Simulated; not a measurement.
# LaBe2Si2, PBE: a self-consistent calculation at fixed positions

Program: an electronic-structure code (development build), plane waves with its own PAW datasets. The cell is a known structure type with other elements put in, at an estimated volume. It was generated, and needn't be a real material.

## Input

Lengths are in Å, energies in eV and positions fractional. Keys for the starting density, mixing and convergence are left out.

```yaml
crystal:
  lattice:
    - [0.0, 4.060031, 0.0]
    - [4.060031, 0.0, 0.0]
    - [2.030015, 2.030015, -4.681444]
  atoms:
    - { symbol: La, position: [0.0, 0.0, 0.0] }
    - { symbol: Be, position: [0.75, 0.25, 0.5] }
    - { symbol: Be, position: [0.25, 0.75, 0.5] }
    - { symbol: Si, position: [0.375, 0.375, 0.25] }
    - { symbol: Si, position: [0.625, 0.625, 0.75] }
kpoints:
  mp_grid: { grid: [5, 5, 4], shift: [0.5, 0.5, 0.0] }
magnetization:
  spin_polarized: false
scf:
  occupations: { method: fermi_dirac }
  lower_state_search: "off"
hamiltonian:
  pseudopotentials: { kind: paw }
  xc: pbe
basis:
  ecutwfc: 420
```

## Result

- Free energy: -7708.9940 eV per cell, -1541.7988 eV per atom (its zero depends on the PAW datasets)
- Energy extrapolated to zero smearing: -7708.9736 eV per cell
- Valence electrons: 23
- k-points at the start of the run: 33
- Spin: not polarised

Electrons near each atom are the smooth valence density's integral over a sphere (radii in Å: La 1.40, Be 1.31, Si 1.40). The spheres may overlap, only waves up to 11 Å⁻¹ are summed, and the values aren't ionic charges.

| Atom | Electrons |
|---|---|
| La 1 | 8.36 |
| Be 2 | 2.03 |
| Be 3 | 2.03 |
| Si 4 | 3.63 |
| Si 5 | 3.63 |

Long-wave Fourier components of the smooth valence density, as its integral over the cell times exp(-iG·r), in electrons:

| h k l | d, Å | Re | Im |
|---|---|---|---|
| 0 0 1 | 4.681 | 4.57 | 0.00 |
| 0 1 0 | 3.725 | 2.99 | 0.00 |
| 0 1 1 | 3.725 | 2.99 | 0.00 |
| 1 0 1 | 3.725 | 2.99 | 0.00 |
| 1 0 0 | 3.725 | 2.99 | 0.00 |
| 1 1 1 | 2.871 | 4.49 | 0.00 |
| 1 -1 0 | 2.871 | 4.50 | 0.00 |
| 0 1 2 | 2.474 | 3.46 | 0.00 |
| 0 1 -1 | 2.474 | 3.46 | 0.00 |
| 1 0 2 | 2.474 | 3.46 | 0.00 |
| 1 0 -1 | 2.474 | 3.46 | 0.00 |
| 1 1 0 | 2.447 | 3.17 | 0.00 |
| 1 1 2 | 2.447 | 3.16 | 0.00 |
| 1 -1 1 | 2.447 | 3.17 | 0.00 |

This state isn't known to be the ground state.
